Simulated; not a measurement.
# S8Pd2P2K2, r2SCAN: a self-consistent calculation at fixed positions

Program: an electronic-structure code (development build), plane waves with its own PAW datasets. The cell is a known structure type with other elements put in, at an estimated volume. It was generated, and needn't be a real material.

## Input

Lengths are in Å, energies in eV and positions fractional. Keys for the starting density, mixing and convergence are left out.

```yaml
crystal:
  lattice:
    - [0.0, 7.553587, 0.0]
    - [7.553587, 0.0, 0.0]
    - [3.776794, 3.776794, -6.321429]
  atoms:
    - { symbol: S, position: [0.29176, 0.491, 0.71724] }
    - { symbol: S, position: [0.491, 0.991, 0.71724] }
    - { symbol: S, position: [0.991, 0.79176, 0.71724] }
    - { symbol: S, position: [0.79176, 0.29176, 0.71724] }
    - { symbol: S, position: [0.20824, 0.70824, 0.28276] }
    - { symbol: S, position: [0.009, 0.20824, 0.28276] }
    - { symbol: S, position: [0.509, 0.009, 0.28276] }
    - { symbol: S, position: [0.70824, 0.509, 0.28276] }
    - { symbol: Pd, position: [0.0, 0.5, 0.0] }
    - { symbol: Pd, position: [0.5, 0.0, 0.0] }
    - { symbol: P, position: [0.25, 0.75, 0.5] }
    - { symbol: P, position: [0.75, 0.25, 0.5] }
    - { symbol: K, position: [0.25, 0.25, 0.5] }
    - { symbol: K, position: [0.75, 0.75, 0.5] }
kpoints:
  mp_grid: { grid: [3, 3, 3], shift: [0.0, 0.0, 0.5] }
magnetization:
  spin_polarized: false
scf:
  occupations: { method: cold, width: 0.1278 }
  lower_state_search: "off"
hamiltonian:
  pseudopotentials: { kind: paw }
  xc: r2scan
basis:
  ecutwfc: 500
```

## Result

- Free energy: -25831.2329 eV per cell, -1845.0881 eV per atom (its zero depends on the PAW datasets)
- Energy extrapolated to zero smearing: -25831.2329 eV per cell
- Valence electrons: 112
- k-points at the start of the run: 6
- Spin: not polarised

Electrons near each atom are the smooth valence density's integral over a sphere (radii in Å: S 1.32, Pd 1.40, P 1.39, K 1.40). The spheres may overlap, only waves up to 11 Å⁻¹ are summed, and the values aren't ionic charges.

| Atom | Electrons |
|---|---|
| S 1 | 5.40 |
| S 2 | 5.40 |
| S 3 | 5.40 |
| S 4 | 5.40 |
| S 5 | 5.40 |
| S 6 | 5.40 |
| S 7 | 5.40 |
| S 8 | 5.40 |
| Pd 9 | 17.33 |
| Pd 10 | 17.33 |
| P 11 | 5.23 |
| P 12 | 5.23 |
| K 13 | 7.86 |
| K 14 | 7.86 |

Long-wave Fourier components of the smooth valence density, as its integral over the cell times exp(-iG·r), in electrons:

| h k l | d, Å | Re | Im |
|---|---|---|---|
| 0 0 1 | 6.321 | 1.25 | 0.00 |
| 1 -1 0 | 5.341 | -36.2 | 0.00 |
| 1 1 1 | 5.341 | -36.2 | 0.00 |
| 1 -1 1 | 4.080 | -33.2 | 0.00 |
| 1 -1 -1 | 4.080 | -33.2 | 0.00 |
| 1 1 0 | 4.080 | -33.2 | 0.00 |
| 1 1 2 | 4.080 | -33.2 | 0.00 |
| 0 2 1 | 3.777 | 35.1 | 0.00 |
| 2 0 1 | 3.777 | 35.1 | 0.00 |
| 1 2 2 | 3.264 | 11.4 | 0.00 |
| 1 -2 0 | 3.264 | -11.4 | 0.00 |
| 1 -2 -1 | 3.264 | -11.4 | 0.00 |
| 2 1 2 | 3.264 | -11.4 | 0.00 |
| 2 -1 0 | 3.264 | 11.4 | 0.00 |

This state isn't known to be the ground state.
